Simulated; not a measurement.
# TbSi2Ag2, PBE: a self-consistent calculation at fixed positions

Program: an electronic-structure code (development build), plane waves with its own PAW datasets. The cell is strained, with displaced atoms. It was generated, and needn't be a real material.

## Input

Lengths are in Å, energies in eV and positions fractional. Keys for the starting density, mixing and convergence are left out.

```yaml
crystal:
  lattice:
    - [-0.024787, 4.163274, -0.01336]
    - [4.139509, -0.024787, -0.015256]
    - [2.077165, 2.086587, -5.400192]
  atoms:
    - { symbol: Tb, position: [0.029089, 0.003532, 0.945269] }
    - { symbol: Si, position: [0.371018, 0.436104, 0.215435] }
    - { symbol: Si, position: [0.624041, 0.667886, 0.784594] }
    - { symbol: Ag, position: [0.684556, 0.238501, 0.490084] }
    - { symbol: Ag, position: [0.230082, 0.68539, 0.513984] }
kpoints:
  mp_grid: { grid: [5, 5, 4], shift: [0.0, 0.0, 0.5] }
magnetization:
  spin_polarized: true
scf:
  occupations: { method: fermi_dirac }
hamiltonian:
  pseudopotentials: { kind: paw }
  xc: pbe
basis:
  ecutwfc: 420
```

## Result

- Free energy: -26397.4659 eV per cell, -5279.4932 eV per atom (its zero depends on the PAW datasets)
- Energy extrapolated to zero smearing: -26397.3682 eV per cell
- Valence electrons: 65
- k-points at the start of the run: 50
- Spin: collinear
- Total spin moment of the cell: about 5.8 μB

Electrons near each atom are the smooth valence density's integral over a sphere (radii in Å: Tb 1.40, Si 1.40, Ag 1.40). The spheres may overlap, only waves up to 11 Å⁻¹ are summed, and the values aren't ionic charges. The spin moments are the program's own, from other spheres that don't overlap.

| Atom | Electrons | Spin moment, μB |
|---|---|---|
| Tb 1 | 16.77 | 5.78 |
| Si 2 | 3.60 | -0.02 |
| Si 3 | 3.64 | -0.02 |
| Ag 4 | 18.36 | -0.01 |
| Ag 5 | 18.37 | -0.01 |

Long-wave Fourier components of the smooth valence density, as its integral over the cell times exp(-iG·r), in electrons:

| h k l | d, Å | Re | Im |
|---|---|---|---|
| 0 0 1 | 5.386 | -16.9 | 5.77 |
| 1 0 1 | 3.892 | 16.4 | 3.76 |
| 1 0 0 | 3.875 | 6.70 | -3.64 |
| 0 1 1 | 3.873 | 12.6 | 5.96 |
| 0 1 0 | 3.854 | 6.21 | -0.52 |
| 1 -1 0 | 2.953 | -10.6 | -1.81 |
| 1 1 1 | 2.918 | -8.76 | -10.8 |
| 1 0 2 | 2.728 | 3.23 | 3.54 |
| 0 1 2 | 2.722 | 8.47 | 6.31 |
| 1 0 -1 | 2.710 | 11.5 | -4.88 |
| 0 1 -1 | 2.702 | 15.9 | -2.62 |
| 0 0 2 | 2.693 | 29.6 | 6.15 |
| 1 -1 -1 | 2.590 | 30.8 | -3.95 |
| 1 -1 1 | 2.588 | 31.0 | 2.32 |

This state isn't known to be the ground state. An open f shell has many self-consistent states, and a run often ends in a higher one.
